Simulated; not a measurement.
# ZrCs2Cl6, a composed functional: a self-consistent calculation at fixed positions

Program: an electronic-structure code (development build), plane waves with its own PAW datasets. The cell is strained, with displaced atoms. It was generated, and needn't be a real material.

## Input

Lengths are in Å, energies in eV and positions fractional. Keys for the starting density, mixing and convergence are left out.

```yaml
crystal:
  lattice:
    - [-0.014924, 5.280914, 5.306906]
    - [5.243612, 0.002387, 5.289594]
    - [5.255844, 5.275834, -0.009844]
  atoms:
    - { symbol: Zr, position: [0.000509, 0.026608, 0.97708] }
    - { symbol: Cs, position: [0.25529, 0.238807, 0.262558] }
    - { symbol: Cs, position: [0.744946, 0.742196, 0.743125] }
    - { symbol: Cl, position: [0.751126, 0.227682, 0.234473] }
    - { symbol: Cl, position: [0.219067, 0.744772, 0.241067] }
    - { symbol: Cl, position: [0.263016, 0.770368, 0.755582] }
    - { symbol: Cl, position: [0.743131, 0.224806, 0.788621] }
    - { symbol: Cl, position: [0.220352, 0.254349, 0.741728] }
    - { symbol: Cl, position: [0.745181, 0.750957, 0.235141] }
kpoints:
  mp_grid: { grid: [2, 2, 2], shift: [0, 0, 0] }
magnetization:
  spin_polarized: false
scf:
  occupations: { method: fermi_dirac, width: 0.0559 }
hamiltonian:
  pseudopotentials: { kind: paw }
  xc:
    exchange: hjs_pbesol
    correlation: pbesol
    exx: { coeff: 0.182, omega: 0.267 }
basis:
  ecutwfc: 420
```

## Result

The hybrid ran on the mesh above. Its free energy and density were then corrected to a 3×3×3 mesh, by adding the change that a PBEsol run showed between the two meshes.

- Free energy: -21763.0963 eV per cell, -2418.1218 eV per atom (its zero depends on the PAW datasets)
- Valence electrons: 72
- k-points at the start of the run: 8
- Spin: not polarised

Electrons near each atom are the smooth valence density's integral over a sphere (radii in Å: Zr 1.40, Cs 1.40, Cl 1.28). The spheres may overlap, only waves up to 11 Å⁻¹ are summed, and the values aren't ionic charges.

| Atom | Electrons |
|---|---|
| Zr 1 | 9.92 |
| Cs 2 | 6.68 |
| Cs 3 | 6.68 |
| Cl 4 | 6.25 |
| Cl 5 | 6.21 |
| Cl 6 | 6.23 |
| Cl 7 | 6.26 |
| Cl 8 | 6.26 |
| Cl 9 | 6.18 |

Long-wave Fourier components of the smooth valence density, as the integral over the cell of the density times exp(-iG·r), in electrons:

| h k l | d, Å | Re | Im |
|---|---|---|---|
| 1 0 0 | 6.110 | 10.5 | 0.26 |
| 0 0 1 | 6.102 | 11.5 | 1.08 |
| 1 1 1 | 6.087 | 15.9 | 0.22 |
| 0 1 0 | 6.083 | 11.8 | -1.25 |
| 1 1 0 | 5.303 | 7.76 | -1.32 |
| 1 0 1 | 5.277 | 8.30 | 3.11 |
| 0 1 1 | 5.257 | 8.49 | -0.46 |
| 2 1 1 | 3.743 | 7.13 | -4.88 |
| 1 0 -1 | 3.743 | 6.34 | 1.35 |
| 0 1 -1 | 3.738 | 6.56 | -2.65 |
| 1 -1 0 | 3.725 | 6.48 | 2.04 |
| 1 2 1 | 3.724 | 6.88 | 0.05 |
| 1 1 2 | 3.724 | 7.11 | 2.72 |
| 2 1 0 | 3.200 | 4.38 | -0.98 |

This state isn't known to be the ground state.
